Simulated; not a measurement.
# PdI2Cs2Br4, PBE: a self-consistent calculation at fixed positions

Program: an electronic-structure code (development build), plane waves with its own PAW datasets. The cell matches entry 1535198 of the Crystallography Open Database, at 1.001 times its volume per atom.

## Input

Lengths are in Å, energies in eV and positions fractional. Keys for the starting density, mixing and convergence are left out.

```yaml
crystal:
  lattice:
    - [-4.246687, 4.246687, 4.544669]
    - [4.246687, -4.246687, 4.544669]
    - [4.246687, 4.246687, -4.544669]
  atoms:
    - { symbol: Pd, position: [0.0, 0.0, 0.0] }
    - { symbol: I, position: [0.34815, 0.34815, 0.0] }
    - { symbol: I, position: [0.65185, 0.65185, 0.0] }
    - { symbol: Cs, position: [0.75, 0.25, 0.5] }
    - { symbol: Cs, position: [0.25, 0.75, 0.5] }
    - { symbol: Br, position: [0.20356, 0.20356, 0.40712] }
    - { symbol: Br, position: [0.20356, 0.79644, 0.0] }
    - { symbol: Br, position: [0.79644, 0.79644, 0.59288] }
    - { symbol: Br, position: [0.79644, 0.20356, 0.0] }
kpoints:
  mp_grid: { grid: [3, 3, 3], shift: [0.0, 0.0, 0.0] }
magnetization:
  spin_polarized: false
scf:
  occupations: { method: fermi_dirac }
  lower_state_search: "off"
hamiltonian:
  pseudopotentials: { kind: paw }
  xc: pbe
basis:
  ecutwfc: 420
```

## Result

- Free energy: -44481.5060 eV per cell, -4942.3896 eV per atom (its zero depends on the PAW datasets)
- Energy extrapolated to zero smearing: -44481.5036 eV per cell
- Valence electrons: 98
- k-points at the start of the run: 6
- Spin: not polarised

Electrons near each atom are the smooth valence density's integral over a sphere (radii in Å: Pd 1.40, I 1.40, Cs 1.40, Br 1.40). The spheres may overlap, only waves up to 11 Å⁻¹ are summed, and the values aren't ionic charges.

| Atom | Electrons |
|---|---|
| Pd 1 | 17.34 |
| I 2 | 15.03 |
| I 3 | 15.03 |
| Cs 4 | 6.68 |
| Cs 5 | 6.68 |
| Br 6 | 6.10 |
| Br 7 | 6.10 |
| Br 8 | 6.10 |
| Br 9 | 6.10 |

Long-wave Fourier components of the smooth valence density, as its integral over the cell times exp(-iG·r), in electrons:

| h k l | d, Å | Re | Im |
|---|---|---|---|
| 0 1 0 | 6.206 | 5.56 | 0.00 |
| 0 1 -1 | 6.206 | 5.56 | 0.00 |
| 1 0 0 | 6.206 | 5.56 | 0.00 |
| 1 0 -1 | 6.206 | 5.56 | 0.00 |
| 0 0 1 | 6.006 | 34.0 | 0.00 |
| 1 -1 0 | 6.006 | 34.0 | 0.00 |
| 1 1 -1 | 4.545 | 14.2 | 0.00 |
| 1 -1 1 | 4.247 | 34.3 | 0.00 |
| 1 -1 -1 | 4.247 | 34.3 | 0.00 |
| 0 2 -1 | 3.624 | 14.8 | 0.00 |
| 1 1 0 | 3.624 | 14.8 | 0.00 |
| 1 1 -2 | 3.624 | 14.8 | 0.00 |
| 2 0 -1 | 3.624 | 14.8 | 0.00 |
| 0 1 1 | 3.505 | -3.85 | 0.00 |

This state isn't known to be the ground state.
